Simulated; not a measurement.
# MnBi2Te4, PBE: a self-consistent calculation at fixed positions

Program: an electronic-structure code (development build), plane waves with its own PAW datasets. The cell is disordered. It was generated, and needn't be a real material.

## Input

Lengths are in Å, energies in eV and positions fractional. Keys for the starting density, mixing and convergence are left out.

```yaml
crystal:
  lattice:
    - [5.911644, -0.588985, -1.375058]
    - [0.643697, 6.733791, 1.509788]
    - [-0.145201, 0.190346, 5.840972]
  atoms:
    - { symbol: Mn, position: [0.364206, 0.837334, 0.182147] }
    - { symbol: Bi, position: [0.95514, 0.641703, 0.836345] }
    - { symbol: Bi, position: [0.071239, 0.132024, 0.682253] }
    - { symbol: Te, position: [0.439592, 0.472553, 0.811181] }
    - { symbol: Te, position: [0.867251, 0.987855, 0.161494] }
    - { symbol: Te, position: [0.539354, 0.106583, 0.557346] }
    - { symbol: Te, position: [0.76088, 0.512693, 0.323853] }
kpoints:
  mp_grid: { grid: [3, 3, 4], shift: [0.5, 0.5, 0.5] }
magnetization:
  spin_polarized: false
scf:
  occupations: { method: fermi_dirac }
  lower_state_search: "off"
hamiltonian:
  pseudopotentials: { kind: paw }
  xc: pbe
basis:
  ecutwfc: 420
```

## Result

- Free energy: -56607.1079 eV per cell, -8086.7297 eV per atom (its zero depends on the PAW datasets)
- Energy extrapolated to zero smearing: -56606.8950 eV per cell
- Valence electrons: 109
- k-points at the start of the run: 18
- Spin: not polarised

Electrons near each atom are the smooth valence density's integral over a sphere (radii in Å: Mn 1.40, Bi 1.40, Te 1.40). The spheres may overlap, only waves up to 11 Å⁻¹ are summed, and the values aren't ionic charges.

| Atom | Electrons |
|---|---|
| Mn 1 | 13.77 |
| Bi 2 | 12.67 |
| Bi 3 | 12.70 |
| Te 4 | 13.95 |
| Te 5 | 13.95 |
| Te 6 | 13.97 |
| Te 7 | 13.94 |

Long-wave Fourier components of the smooth valence density, as its integral over the cell times exp(-iG·r), in electrons:

| h k l | d, Å | Re | Im |
|---|---|---|---|
| 0 1 0 | 6.716 | 4.96 | 3.25 |
| 1 0 0 | 5.900 | -1.69 | 9.88 |
| 0 0 1 | 5.489 | 0.32 | 3.01 |
| 0 1 1 | 4.865 | 10.7 | 6.33 |
| 1 0 -1 | 4.630 | -6.25 | -8.48 |
| 1 1 0 | 4.455 | 6.66 | -2.29 |
| 1 -1 0 | 4.410 | 3.36 | -10.1 |
| 1 -1 -1 | 4.218 | 5.57 | -6.48 |
| 0 1 -1 | 3.821 | -19.7 | 28.3 |
| 1 0 1 | 3.599 | 20.3 | -2.81 |
| 1 1 -1 | 3.505 | 26.6 | 10.2 |
| 1 1 1 | 3.415 | -6.55 | 0.08 |
| 0 2 0 | 3.358 | 24.6 | -14.1 |
| 0 2 1 | 3.233 | 23.2 | 9.66 |

This state isn't known to be the ground state.
